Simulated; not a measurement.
# Rb4Y2Au2, HSE06: a self-consistent calculation at fixed positions

Program: an electronic-structure code (development build), plane waves with its own PAW datasets. The cell is a known structure type with other elements put in, at an estimated volume. It was generated, and needn't be a real material.

## Input

Lengths are in Å, energies in eV and positions fractional. Keys for the starting density, mixing and convergence are left out.

```yaml
crystal:
  lattice:
    - [4.90147, 0.0, 0.0]
    - [0.0, 4.90147, 0.0]
    - [0.0, 0.0, 10.534503]
  atoms:
    - { symbol: Rb, position: [0.25, 0.25, 0.818] }
    - { symbol: Rb, position: [0.75, 0.75, 0.182] }
    - { symbol: "Y", position: [0.75, 0.75, 0.7622] }
    - { symbol: "Y", position: [0.25, 0.25, 0.2378] }
    - { symbol: Rb, position: [0.75, 0.25, 0.5] }
    - { symbol: Rb, position: [0.25, 0.75, 0.5] }
    - { symbol: Au, position: [0.75, 0.25, 0.0] }
    - { symbol: Au, position: [0.25, 0.75, 0.0] }
kpoints:
  mp_grid: { grid: [3, 3, 1], shift: [0, 0, 0] }
magnetization:
  spin_polarized: false
scf:
  occupations: { method: gaussian, width: 0.2559 }
hamiltonian:
  pseudopotentials: { kind: paw }
  xc: hse06
basis:
  ecutwfc: 420
```

## Result

The hybrid ran on the mesh above. Its free energy and density were then corrected to a 4×4×2 mesh, by adding the change that a PBE run showed between the two meshes.

- Free energy: -47079.5717 eV per cell, -5884.9465 eV per atom (its zero depends on the PAW datasets)
- Valence electrons: 96
- k-points at the start of the run: 3
- Spin: not polarised

Electrons near each atom are the smooth valence density's integral over a sphere (radii in Å: Rb 1.40, Y 1.40, Au 1.40). The spheres may overlap, only waves up to 11 Å⁻¹ are summed, and the values aren't ionic charges.

| Atom | Electrons |
|---|---|
| Rb 1 | 7.59 |
| Rb 2 | 7.59 |
| Y 3 | 8.69 |
| Y 4 | 8.69 |
| Rb 5 | 7.54 |
| Rb 6 | 7.54 |
| Au 7 | 17.80 |
| Au 8 | 17.80 |

Long-wave Fourier components of the smooth valence density, as its integral over the cell times exp(-iG·r), in electrons:

| h k l | d, Å | Re | Im |
|---|---|---|---|
| 0 0 1 | 10.534 | 28.5 | 0.00 |
| 0 0 2 | 5.267 | 20.7 | 0.00 |
| 0 1 1 | 4.444 | -3.62 | 0.00 |
| 0 1 -1 | 4.444 | 3.62 | 0.00 |
| 1 0 1 | 4.444 | -3.62 | 0.00 |
| 1 0 -1 | 4.444 | 3.62 | 0.00 |
| 0 1 2 | 3.588 | 5.86 | 0.00 |
| 0 1 -2 | 3.588 | -5.86 | 0.00 |
| 1 0 2 | 3.588 | 5.86 | 0.00 |
| 1 0 -2 | 3.588 | -5.86 | 0.00 |
| 0 0 3 | 3.511 | 4.67 | 0.00 |
| 1 1 0 | 3.466 | 14.6 | 0.00 |
| 1 -1 0 | 3.466 | -14.6 | 0.00 |
| 1 1 1 | 3.292 | 11.5 | 0.00 |

This state isn't known to be the ground state.
